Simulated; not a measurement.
# Li, r2SCAN: a self-consistent calculation at fixed positions

Program: an electronic-structure code (development build), plane waves with its own PAW datasets. The system is an isolated atom, molecule or cluster in a periodic box.

## Input

Lengths are in Å, energies in eV and positions fractional. Keys for the starting density, mixing and convergence are left out.

```yaml
crystal:
  lattice:
    - [9.320162, 0.0, 0.0]
    - [0.0, 10.544983, 0.0]
    - [0.0, 0.0, 10.709702]
  atoms:
    - { symbol: Li, position: [0.156991, 0.534046, 0.781461] }
kpoints:
  mp_grid: { grid: [1, 1, 1], shift: [0.0, 0.0, 0.0] }
magnetization:
  spin_polarized: false
scf:
  occupations: { method: fermi_dirac }
  lower_state_search: "off"
hamiltonian:
  pseudopotentials: { kind: paw }
  xc: r2scan
basis:
  ecutwfc: 500
```

## Result

- Free energy: -203.3376 eV per cell, -203.3376 eV per atom (its zero depends on the PAW datasets)
- Energy extrapolated to zero smearing: -203.2682 eV per cell
- Valence electrons: 3
- k-points at the start of the run: 1
- Spin: not polarised

Electrons near each atom are the smooth valence density's integral over a sphere (radii in Å: Li 1.40). The spheres may overlap, only waves up to 11 Å⁻¹ are summed, and the values aren't ionic charges.

| Atom | Electrons |
|---|---|
| Li 1 | 2.18 |

Long-wave Fourier components of the smooth valence density, as its integral over the cell times exp(-iG·r), in electrons:

| h k l | d, Å | Re | Im |
|---|---|---|---|
| 0 0 1 | 10.710 | 0.53 | 2.66 |
| 0 1 0 | 10.545 | -2.64 | 0.57 |
| 1 0 0 | 9.320 | 1.45 | -2.19 |
| 0 1 1 | 7.514 | -1.00 | -2.28 |
| 0 1 -1 | 7.514 | 0.04 | 2.49 |
| 1 0 1 | 7.031 | 2.25 | 0.92 |
| 1 0 -1 | 7.031 | -1.73 | -1.72 |
| 1 1 0 | 6.983 | -0.88 | 2.26 |
| 1 -1 0 | 6.983 | -1.74 | 1.69 |
| 1 1 1 | 5.850 | -2.25 | -0.39 |
| 1 1 -1 | 5.850 | 1.93 | 1.23 |
| 1 -1 1 | 5.850 | -1.89 | -1.29 |
| 1 -1 -1 | 5.850 | 1.24 | 1.92 |
| 0 0 2 | 5.355 | -2.05 | 0.86 |

This state isn't known to be the ground state.
